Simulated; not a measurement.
# FeCr, LDA: a self-consistent calculation at fixed positions

Program: an electronic-structure code (development build), plane waves with its own PAW datasets. The cell is a known structure type with other elements put in, at an estimated volume, with no exact symmetry. It was generated, and needn't be a real material.

## Input

Lengths are in Å, energies in eV and positions fractional. Keys for the starting density, mixing and convergence are left out.

```yaml
crystal:
  lattice:
    - [2.75390794, 0.00612633, -0.01737712]
    - [0.01536917, 2.93026165, 0.02743327]
    - [0.09949082, -0.07289152, 2.82596373]
  atoms:
    - { symbol: Fe, position: [0.003693155, 0.993250906, 0.006446159], spin: 2.79, spin_axis: [-0.75155, 0.25213, -0.60959] }
    - { symbol: Cr, position: [0.512658354, 0.460054783, 0.476007687], spin: 2.09, spin_axis: [-0.95142, 0.05126, -0.30361] }
kpoints:
  mp_grid: { grid: [6, 6, 6], shift: [0.5, 0.5, 0.5] }
magnetization:
  noncollinear: true
  spin_orbit: false
scf:
  occupations: { method: fermi_dirac, width: 0.058 }
hamiltonian:
  pseudopotentials: { kind: paw }
  xc: lda
basis:
  ecutwfc: 420
```

## Result

The moments were held by a constraint that the input above leaves out: spin_locking {"lock_directions": true}.

- Free energy: -7742.5807 eV per cell, -3871.2903 eV per atom (its zero depends on the PAW datasets)
- Energy extrapolated to zero smearing: -7742.5619 eV per cell
- Valence electrons: 30
- k-points at the start of the run: 108
- Spin: spinor wavefunctions
- Total spin moment of the cell: about (-1.3, 0.3, -0.9) μB

Electrons near each atom are the smooth valence density's integral over a sphere (radii in Å: Fe 1.40, Cr 1.40). The spheres may overlap, only waves up to 11 Å⁻¹ are summed, and the values aren't ionic charges. The spin moments are the program's own, under a smooth weight round each atom that overlaps its neighbours', so an atom can show some of a neighbour's spin and they needn't add up to the total.

| Atom | Electrons | Spin moment (x, y, z), μB |
|---|---|---|
| Fe 1 | 16.23 | -0.89, 0.29, -0.71 |
| Cr 2 | 13.89 | -0.40, 0.03, -0.14 |

Long-wave Fourier components of the smooth valence density, as its integral over the cell times exp(-iG·r), in electrons:

| h k l | d, Å | Re | Im |
|---|---|---|---|
| 0 1 0 | 2.930 | 2.34 | -1.84 |
| 0 0 1 | 2.827 | 2.15 | -1.82 |
| 1 0 0 | 2.753 | 2.07 | 0.46 |
| 0 1 -1 | 2.051 | 15.2 | 1.38 |
| 0 1 1 | 2.018 | 14.5 | 2.59 |
| 1 1 0 | 2.014 | 14.9 | 1.28 |
| 1 0 1 | 2.001 | 14.8 | -0.07 |
| 1 -1 0 | 1.998 | 14.5 | -2.66 |
| 1 0 -1 | 1.944 | 14.2 | -1.30 |
| 1 -1 1 | 1.657 | 1.62 | 0.21 |
| 1 1 1 | 1.648 | 1.83 | -1.76 |
| 1 1 -1 | 1.633 | 1.54 | 0.29 |
| 1 -1 -1 | 1.608 | 2.08 | 2.12 |
| 0 2 0 | 1.465 | 9.37 | 2.52 |
